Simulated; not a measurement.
# Al2Er2Mg, a composed functional: a self-consistent calculation at fixed positions

Program: an electronic-structure code (development build), plane waves with its own PAW datasets. The cell is a known structure type with other elements put in, at an estimated volume. It was generated, and needn't be a real material.

## Input

Lengths are in Å, energies in eV and positions fractional. Keys for the starting density, mixing and convergence are left out.

```yaml
crystal:
  lattice:
    - [3.975002, 0.0, 0.0]
    - [-1.987501, 3.442455, 0.0]
    - [0.0, 0.0, 6.847078]
  atoms:
    - { symbol: Al, position: [0.33333, 0.66667, 0.3773] }
    - { symbol: Al, position: [0.66667, 0.33333, 0.6227] }
    - { symbol: Er, position: [0.33333, 0.66667, 0.7346] }
    - { symbol: Er, position: [0.66667, 0.33333, 0.2654] }
    - { symbol: Mg, position: [0.0, 0.0, 0.0] }
kpoints:
  mp_grid: { grid: [3, 3, 2], shift: [0, 0, 0] }
magnetization:
  spin_polarized: false
scf:
  occupations: { method: fermi_dirac }
hamiltonian:
  pseudopotentials: { kind: paw }
  xc:
    exchange: pbe
    correlation: pbe
    exx: { coeff: 0.203, omega: 0.283 }
basis:
  ecutwfc: 420
```

## Result

The hybrid ran on the mesh above. Its free energy and density were then corrected to a 5×5×3 mesh, by adding the change that a PBE run showed between the two meshes.

- Free energy: -27160.2385 eV per cell, -5432.0477 eV per atom (its zero depends on the PAW datasets)
- Valence electrons: 60
- k-points at the start of the run: 6
- Spin: not polarised

Electrons near each atom are the smooth valence density's integral over a sphere (radii in Å: Al 1.40, Er 1.40, Mg 1.40). The spheres may overlap, only waves up to 11 Å⁻¹ are summed, and the values aren't ionic charges.

| Atom | Electrons |
|---|---|
| Al 1 | 2.74 |
| Al 2 | 2.74 |
| Er 3 | 20.62 |
| Er 4 | 20.62 |
| Mg 5 | 9.07 |

Long-wave Fourier components of the smooth valence density, as its integral over the cell times exp(-iG·r), in electrons:

| h k l | d, Å | Re | Im |
|---|---|---|---|
| 0 0 1 | 6.847 | 1.97 | 0.00 |
| 0 1 0 | 3.442 | -9.15 | 0.00 |
| 1 0 0 | 3.442 | -9.15 | 0.00 |
| 1 -1 0 | 3.442 | -9.15 | 0.00 |
| 0 0 2 | 3.424 | -23.4 | 0.00 |
| 1 0 1 | 3.076 | 33.8 | 0.00 |
| 1 0 -1 | 3.076 | -15.8 | 0.00 |
| 1 -1 1 | 3.076 | -15.8 | 0.00 |
| 1 -1 -1 | 3.076 | 33.8 | 0.00 |
| 0 1 1 | 3.076 | -15.8 | 0.00 |
| 0 1 -1 | 3.076 | 33.8 | 0.00 |
| 0 1 2 | 2.428 | 22.7 | 0.00 |
| 0 1 -2 | 2.428 | 14.4 | 0.00 |
| 1 0 2 | 2.428 | 14.4 | 0.00 |

A later search on this cell and these settings reached a lower state, so the state above isn't the ground state.
